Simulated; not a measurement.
# Cl6Al2, r2SCAN: a self-consistent calculation at fixed positions

Program: an electronic-structure code (development build), plane waves with its own PAW datasets. The cell is a crystal's, with a point defect. It was generated, and needn't be a real material.

## Input

Lengths are in Å, energies in eV and positions fractional. Keys for the starting density, mixing and convergence are left out.

```yaml
crystal:
  lattice:
    - [5.134462, 2.996729, 0.113263]
    - [-1.714461, 3.001879, 0.071661]
    - [3.475402, 0.229475, 8.452481]
  atoms:
    - { symbol: Cl, position: [0.013646, 0.019269, 0.0002] }
    - { symbol: Al, position: [0.498735, 0.48555, 0.013965] }
    - { symbol: Cl, position: [0.994421, 0.662362, 0.316054] }
    - { symbol: Cl, position: [0.512888, 0.150801, 0.327747] }
    - { symbol: Cl, position: [0.989735, 0.348279, 0.66656] }
    - { symbol: Cl, position: [0.503242, 0.863045, 0.661225] }
    - { symbol: Al, position: [0.250012, 0.756835, 0.508107] }
    - { symbol: Cl, position: [0.787322, 0.233717, 0.488714] }
kpoints:
  mp_grid: { grid: [3, 5, 2], shift: [0.5, 0.5, 0.0] }
magnetization:
  spin_polarized: false
scf:
  occupations: { method: fermi_dirac }
  lower_state_search: "off"
hamiltonian:
  pseudopotentials: { kind: paw }
  xc: r2scan
basis:
  ecutwfc: 500
```

## Result

- Free energy: -7582.3505 eV per cell, -947.7938 eV per atom (its zero depends on the PAW datasets)
- Energy extrapolated to zero smearing: -7582.2810 eV per cell
- Valence electrons: 48
- k-points at the start of the run: 16
- Spin: not polarised

Electrons near each atom are the smooth valence density's integral over a sphere (radii in Å: Cl 1.28, Al 1.40). The spheres may overlap, only waves up to 11 Å⁻¹ are summed, and the values aren't ionic charges.

| Atom | Electrons |
|---|---|
| Cl 1 | 6.12 |
| Al 2 | 1.42 |
| Cl 3 | 6.19 |
| Cl 4 | 6.24 |
| Cl 5 | 6.31 |
| Cl 6 | 6.22 |
| Al 7 | 1.88 |
| Cl 8 | 6.38 |

Long-wave Fourier components of the smooth valence density, as the integral over the cell of the density times exp(-iG·r), in electrons:

| h k l | d, Å | Re | Im |
|---|---|---|---|
| 0 0 1 | 8.422 | -11.9 | -1.07 |
| 1 0 1 | 5.671 | 4.23 | -5.05 |
| 1 0 0 | 5.538 | 5.58 | 4.40 |
| 0 0 2 | 4.211 | 1.39 | -0.59 |
| 1 0 2 | 4.160 | 3.40 | 2.89 |
| 1 0 -1 | 4.006 | 2.77 | -4.39 |
| 0 1 0 | 3.412 | 4.48 | -4.17 |
| 0 1 -1 | 3.357 | 2.42 | 3.09 |
| 0 1 1 | 2.998 | 2.47 | 2.80 |
| 1 1 0 | 2.997 | -0.38 | -0.88 |
| 1 0 3 | 2.979 | 2.79 | -2.27 |
| 1 -1 1 | 2.976 | 1.82 | -1.33 |
| 2 0 1 | 2.971 | 0.31 | -2.16 |
| 0 1 -2 | 2.889 | 2.88 | -3.73 |

This state isn't known to be the ground state.
